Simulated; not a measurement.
# O7Zn2V2, PBE +U: a self-consistent calculation at fixed positions

Program: an electronic-structure code (development build), plane waves with its own PAW datasets. The cell matches entry 1537547 of the Crystallography Open Database, at 0.984 times its volume per atom.

## Input

Lengths are in Å, energies in eV and positions fractional. Keys for the starting density, mixing and convergence are left out.

```yaml
crystal:
  lattice:
    - [3.44744612, 4.19686931, 0.0]
    - [3.44744612, -4.19686931, 0.0]
    - [1.56932299, 0.0, -4.75299403]
  atoms:
    - { symbol: O, position: [0.4091, 0.4091, 0.795] }
    - { symbol: O, position: [0.5909, 0.5909, 0.205] }
    - { symbol: O, position: [0.367, 0.0632, 0.2915] }
    - { symbol: O, position: [0.9368, 0.633, 0.7085] }
    - { symbol: O, position: [0.633, 0.9368, 0.7085] }
    - { symbol: O, position: [0.0632, 0.367, 0.2915] }
    - { symbol: Zn, position: [0.3158, 0.6842, 0.5] }
    - { symbol: Zn, position: [0.6842, 0.3158, 0.5] }
    - { symbol: V, position: [0.2174, 0.2174, 0.0951] }
    - { symbol: V, position: [0.7826, 0.7826, 0.9049] }
    - { symbol: O, position: [0.0, 0.0, 0.0] }
kpoints:
  mp_grid: { grid: [4, 4, 4], shift: [0.0, 0.0, 0.5] }
magnetization:
  spin_polarized: true
scf:
  occupations: { method: cold, width: 0.0187 }
hamiltonian:
  pseudopotentials: { kind: paw }
  xc: pbe
  hubbard:
    projectors: all-electron-ortho-atomic
    sites: [{ species: V, l: d, u: 4.24, j: 0.72 }]
basis:
  ecutwfc: 420
```

## Result

- Free energy: -16430.8040 eV per cell, -1493.7095 eV per atom (its zero depends on the PAW datasets)
- Energy extrapolated to zero smearing: -16430.8040 eV per cell
- Valence electrons: 92
- k-points at the start of the run: 20
- Spin: collinear, with every site's spin moment under 0.01 μB

Electrons near each atom are the smooth valence density's integral over a sphere (radii in Å: O 0.95, Zn 1.40, V 1.40). The spheres may overlap, only waves up to 11 Å⁻¹ are summed, and the values aren't ionic charges.

| Atom | Electrons |
|---|---|
| O 1 | 5.81 |
| O 2 | 5.81 |
| O 3 | 5.82 |
| O 4 | 5.82 |
| O 5 | 5.82 |
| O 6 | 5.82 |
| Zn 7 | 11.26 |
| Zn 8 | 11.26 |
| V 9 | 15.76 |
| V 10 | 15.76 |
| O 11 | 5.88 |

Long-wave Fourier components of the smooth valence density, as the integral over the cell of the density times exp(-iG·r), in electrons:

| h k l | d, Å | Re | Im |
|---|---|---|---|
| 0 1 0 | 5.162 | -4.89 | 0.00 |
| 1 0 0 | 5.162 | -4.89 | 0.00 |
| 0 0 1 | 4.753 | -0.08 | 0.00 |
| 1 -1 0 | 4.197 | 15.4 | 0.00 |
| 0 1 1 | 4.028 | -3.60 | 0.00 |
| 1 0 1 | 4.028 | -3.60 | 0.00 |
| 1 1 0 | 3.274 | -6.93 | 0.00 |
| 1 1 1 | 3.206 | -39.8 | 0.00 |
| 1 -1 1 | 3.146 | 34.2 | 0.00 |
| 1 -1 -1 | 3.146 | 34.2 | 0.00 |
| 0 1 -1 | 3.132 | 26.0 | 0.00 |
| 1 0 -1 | 3.132 | 26.0 | 0.00 |
| 0 2 0 | 2.581 | -11.6 | 0.00 |
| 2 0 0 | 2.581 | -11.6 | 0.00 |

This state isn't known to be the ground state.
